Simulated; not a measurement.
# InW2, a composed functional: a self-consistent calculation at fixed positions

Program: an electronic-structure code (development build), plane waves with its own PAW datasets. The cell is a known structure type with other elements put in, at an estimated volume. It was generated, and needn't be a real material.

## Input

Lengths are in Å, energies in eV and positions fractional. Keys for the starting density, mixing and convergence are left out.

```yaml
crystal:
  lattice:
    - [3.439382, 0.0, 0.0]
    - [-1.719691, 2.978599, 0.0]
    - [-1.719691, 0.992866, 5.647617]
  atoms:
    - { symbol: In, position: [0.0, 0.0, 0.0] }
    - { symbol: W, position: [0.255, 0.745, 0.765] }
    - { symbol: W, position: [0.745, 0.255, 0.235] }
kpoints:
  mp_grid: { grid: [6, 6, 3], shift: [0.5, 0.5, 0.0] }
magnetization:
  spin_polarized: false
scf:
  occupations: { method: fermi_dirac }
  lower_state_search: "off"
hamiltonian:
  pseudopotentials: { kind: paw }
  xc:
    exchange: { pbe: { weight: 1.0, kappa: 1.23, mu: 0.1172 } }
    correlation: lyp
basis:
  ecutwfc: 420
```

## Result

- Free energy: -25942.7622 eV per cell, -8647.5874 eV per atom (its zero depends on the PAW datasets)
- Energy extrapolated to zero smearing: -25942.7209 eV per cell
- Valence electrons: 41
- k-points at the start of the run: 33
- Spin: not polarised

Electrons near each atom are the smooth valence density's integral over a sphere (radii in Å: In 1.40, W 1.40). The spheres may overlap, only waves up to 11 Å⁻¹ are summed, and the values aren't ionic charges.

| Atom | Electrons |
|---|---|
| In 1 | 13.06 |
| W 2 | 12.53 |
| W 3 | 12.53 |

Long-wave Fourier components of the smooth valence density, as its integral over the cell times exp(-iG·r), in electrons:

| h k l | d, Å | Re | Im |
|---|---|---|---|
| 0 0 1 | 5.648 | 13.1 | 0.00 |
| 0 1 0 | 2.934 | 6.90 | 0.00 |
| 1 0 0 | 2.934 | 6.90 | 0.00 |
| 1 -1 -1 | 2.934 | 6.89 | 0.00 |
| 0 0 2 | 2.824 | -6.14 | 0.00 |
| 0 1 1 | 2.810 | -6.31 | 0.00 |
| 1 0 -1 | 2.810 | -6.31 | 0.00 |
| 1 -1 0 | 2.810 | -6.31 | 0.00 |
| 0 1 -1 | 2.437 | 17.0 | 0.00 |
| 1 0 1 | 2.437 | 17.0 | 0.00 |
| 1 -1 -2 | 2.437 | 17.0 | 0.00 |
| 0 1 2 | 2.237 | 3.79 | 0.00 |
| 1 0 -2 | 2.237 | 3.79 | 0.00 |
| 1 -1 1 | 2.237 | 3.78 | 0.00 |

This state isn't known to be the ground state.
